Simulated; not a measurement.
# Yb2Bi4Mg4, PBE +U: a self-consistent calculation at fixed positions

Program: an electronic-structure code (development build), plane waves with its own PAW datasets. The cell matches entry 4326720 of the Crystallography Open Database, at 0.999 times its volume per atom.

## Input

Lengths are in Å, energies in eV and positions fractional. Keys for the starting density, mixing and convergence are left out.

```yaml
crystal:
  lattice:
    - [4.72388599, 0.0, 0.0]
    - [-2.361943, 4.09100242, 0.0]
    - [0.0, 0.0, 15.28440711]
  atoms:
    - { symbol: Yb, position: [0.0, 0.0, 0.0] }
    - { symbol: Yb, position: [0.0, 0.0, 0.5] }
    - { symbol: Bi, position: [0.6667, 0.3333, 0.120595] }
    - { symbol: Bi, position: [0.6667, 0.3333, 0.620595] }
    - { symbol: Bi, position: [0.3333, 0.6667, 0.379405] }
    - { symbol: Bi, position: [0.3333, 0.6667, 0.879405] }
    - { symbol: Mg, position: [0.6667, 0.3333, 0.3154] }
    - { symbol: Mg, position: [0.6667, 0.3333, 0.8154] }
    - { symbol: Mg, position: [0.3333, 0.6667, 0.1846] }
    - { symbol: Mg, position: [0.3333, 0.6667, 0.6846] }
kpoints:
  mp_grid: { grid: [5, 5, 2], shift: [0.0, 0.0, 0.5] }
magnetization:
  spin_polarized: true
scf:
  occupations: { method: fermi_dirac, width: 0.0265 }
hamiltonian:
  pseudopotentials: { kind: paw }
  xc: pbe
  hubbard:
    projectors: all-electron-ortho-atomic
    sites: [{ species: Yb, l: f, u_eff: 5.09 }]
basis:
  ecutwfc: 420
```

## Result

- Free energy: -84875.9615 eV per cell, -8487.5961 eV per atom (its zero depends on the PAW datasets)
- Energy extrapolated to zero smearing: -84875.9615 eV per cell
- Valence electrons: 148
- k-points at the start of the run: 15
- Spin: collinear, with every site's spin moment under 0.01 μB

Electrons near each atom are the smooth valence density's integral over a sphere (radii in Å: Yb 1.40, Bi 1.40, Mg 1.40). The spheres may overlap, only waves up to 11 Å⁻¹ are summed, and the values aren't ionic charges.

| Atom | Electrons |
|---|---|
| Yb 1 | 22.06 |
| Yb 2 | 22.06 |
| Bi 3 | 13.06 |
| Bi 4 | 13.06 |
| Bi 5 | 13.06 |
| Bi 6 | 13.06 |
| Mg 7 | 8.88 |
| Mg 8 | 8.88 |
| Mg 9 | 8.88 |
| Mg 10 | 8.88 |

Long-wave Fourier components of the smooth valence density, as its integral over the cell times exp(-iG·r), in electrons:

| h k l | d, Å | Re | Im |
|---|---|---|---|
| 0 0 2 | 7.642 | 22.3 | 0.00 |
| 1 -1 0 | 4.091 | 1.33 | 0.00 |
| 0 1 0 | 4.091 | 1.37 | 0.00 |
| 1 0 0 | 4.091 | 1.37 | 0.00 |
| 0 0 4 | 3.821 | -4.60 | 0.00 |
| 1 -1 2 | 3.607 | 32.1 | 0.00 |
| 1 -1 -2 | 3.607 | 59.1 | 0.00 |
| 0 1 2 | 3.607 | 32.1 | 0.00 |
| 0 1 -2 | 3.607 | 59.1 | 0.00 |
| 1 0 2 | 3.607 | 59.1 | 0.00 |
| 1 0 -2 | 3.607 | 32.1 | 0.00 |
| 1 -1 4 | 2.792 | 20.8 | 0.00 |
| 1 -1 -4 | 2.792 | 73.5 | 0.00 |
| 0 1 4 | 2.792 | 20.8 | 0.00 |

This state isn't known to be the ground state.
